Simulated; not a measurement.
# Cl2Ba2N2Pd, r2SCAN: a self-consistent calculation at fixed positions

Program: an electronic-structure code (development build), plane waves with its own PAW datasets. The cell is a known structure type with other elements put in, then strained and with its atoms displaced. It was generated, and needn't be a real material.

## Input

Lengths are in Å, energies in eV and positions fractional. Keys for the starting density, mixing and convergence are left out.

```yaml
crystal:
  lattice:
    - [0.003399, 4.557607, -0.011256]
    - [4.479772, 0.003399, 0.007803]
    - [2.228348, 2.299598, -7.671331]
  atoms:
    - { symbol: Cl, position: [0.799198, 0.243352, 0.502576] }
    - { symbol: Cl, position: [0.282122, 0.717446, 0.490246] }
    - { symbol: Ba, position: [0.362182, 0.361328, 0.270797] }
    - { symbol: Ba, position: [0.65516, 0.605141, 0.72218] }
    - { symbol: "N", position: [0.413983, 0.999409, 0.990502] }
    - { symbol: "N", position: [0.023144, 0.482504, 0.993864] }
    - { symbol: Pd, position: [0.998731, 0.974347, 0.006916] }
kpoints:
  mp_grid: { grid: [4, 4, 3], shift: [0.0, 0.5, 0.0] }
magnetization:
  spin_polarized: false
scf:
  occupations: { method: fermi_dirac }
  lower_state_search: "off"
hamiltonian:
  pseudopotentials: { kind: paw }
  xc: r2scan
basis:
  ecutwfc: 500
```

## Result

- Free energy: -21855.7713 eV per cell, -3122.2530 eV per atom (its zero depends on the PAW datasets)
- Energy extrapolated to zero smearing: -21855.6534 eV per cell
- Valence electrons: 62
- k-points at the start of the run: 24
- Spin: not polarised

Electrons near each atom are the smooth valence density's integral over a sphere (radii in Å: Cl 1.28, Ba 1.40, N 1.02, Pd 1.40). The spheres may overlap, only waves up to 11 Å⁻¹ are summed, and the values aren't ionic charges.

| Atom | Electrons |
|---|---|
| Cl 1 | 6.42 |
| Cl 2 | 6.41 |
| Ba 3 | 7.44 |
| Ba 4 | 7.42 |
| N 5 | 4.62 |
| N 6 | 4.49 |
| Pd 7 | 17.32 |

Long-wave Fourier components of the smooth valence density, as its integral over the cell times exp(-iG·r), in electrons:

| h k l | d, Å | Re | Im |
|---|---|---|---|
| 0 0 1 | 7.670 | 11.1 | -0.60 |
| 1 0 1 | 4.375 | 6.19 | -2.90 |
| 1 0 0 | 4.363 | 8.53 | -2.45 |
| 0 1 0 | 4.304 | 5.13 | 0.88 |
| 0 1 1 | 4.296 | 8.91 | 0.66 |
| 0 0 2 | 3.835 | 21.3 | -0.38 |
| 1 0 2 | 3.411 | 21.4 | -3.85 |
| 1 0 -1 | 3.394 | 20.2 | -2.28 |
| 0 1 -1 | 3.375 | 19.2 | 2.67 |
| 0 1 2 | 3.364 | 18.5 | 1.57 |
| 1 1 1 | 3.197 | 5.56 | 0.86 |
| 1 -1 0 | 3.192 | 5.71 | -1.14 |
| 1 -1 1 | 2.954 | 11.7 | -5.88 |
| 1 1 2 | 2.952 | 10.9 | -2.01 |

This state isn't known to be the ground state.
